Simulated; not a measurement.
# Li2P2H4O4, PBE: a self-consistent calculation at fixed positions

Program: an electronic-structure code (development build), plane waves with its own PAW datasets. The cell is strained, with displaced atoms. It was generated, and needn't be a real material.

## Input

Lengths are in Å, energies in eV and positions fractional. Keys for the starting density, mixing and convergence are left out.

```yaml
crystal:
  lattice:
    - [0.054177, 5.303935, -0.099218]
    - [4.76128, -2.604246, 0.087639]
    - [2.047989, 0.137004, -6.165363]
  atoms:
    - { symbol: Li, position: [0.248522, 0.982703, 0.005866] }
    - { symbol: Li, position: [0.744787, 0.011585, 0.998836] }
    - { symbol: P, position: [0.80965, 0.619307, 0.741405] }
    - { symbol: P, position: [0.197422, 0.381371, 0.273166] }
    - { symbol: H, position: [0.658109, 0.701287, 0.587474] }
    - { symbol: H, position: [0.983747, 0.32863, 0.404577] }
    - { symbol: H, position: [0.34481, 0.313663, 0.416983] }
    - { symbol: H, position: [0.025644, 0.677818, 0.579435] }
    - { symbol: O, position: [0.926179, 0.833882, 0.855635] }
    - { symbol: O, position: [0.083684, 0.177541, 0.140105] }
    - { symbol: O, position: [0.642942, 0.267556, 0.851356] }
    - { symbol: O, position: [0.35221, 0.730145, 0.15796] }
kpoints:
  mp_grid: { grid: [4, 4, 3], shift: [0.0, 0.5, 0.0] }
magnetization:
  spin_polarized: false
scf:
  occupations: { method: fermi_dirac }
  lower_state_search: "off"
hamiltonian:
  pseudopotentials: { kind: paw }
  xc: pbe
basis:
  ecutwfc: 420
```

## Result

- Free energy: -4259.4523 eV per cell, -354.9544 eV per atom (its zero depends on the PAW datasets)
- Energy extrapolated to zero smearing: -4259.4523 eV per cell
- Valence electrons: 44
- k-points at the start of the run: 24
- Spin: not polarised

Electrons near each atom are the smooth valence density's integral over a sphere (radii in Å: Li 1.40, P 1.39, H 0.66, O 0.95). The spheres may overlap, only waves up to 11 Å⁻¹ are summed, and the values aren't ionic charges.

| Atom | Electrons |
|---|---|
| Li 1 | 3.91 |
| Li 2 | 3.85 |
| P 3 | 7.74 |
| P 4 | 7.70 |
| H 5 | 0.77 |
| H 6 | 0.91 |
| H 7 | 0.83 |
| H 8 | 0.80 |
| O 9 | 5.98 |
| O 10 | 5.92 |
| O 11 | 5.80 |
| O 12 | 5.82 |

Long-wave Fourier components of the smooth valence density, as its integral over the cell times exp(-iG·r), in electrons:

| h k l | d, Å | Re | Im |
|---|---|---|---|
| 0 0 1 | 6.178 | 14.8 | -0.20 |
| 1 0 0 | 4.596 | 5.69 | -0.50 |
| 1 -1 0 | 4.567 | 3.72 | 0.03 |
| 0 1 0 | 4.556 | 2.72 | -0.06 |
| 0 1 1 | 4.363 | 4.52 | 0.06 |
| 1 0 1 | 4.072 | -15.1 | 0.39 |
| 1 -1 -1 | 3.906 | -15.4 | -0.59 |
| 1 -1 1 | 3.476 | 14.2 | -0.06 |
| 1 0 -1 | 3.395 | 15.5 | -0.07 |
| 0 1 -1 | 3.224 | 10.1 | -0.63 |
| 0 0 2 | 3.089 | -3.42 | 0.34 |
| 0 1 2 | 3.025 | 8.45 | -0.70 |
| 1 0 2 | 2.821 | -9.61 | 0.28 |
| 1 1 1 | 2.730 | -3.53 | 0.21 |

This state isn't known to be the ground state.
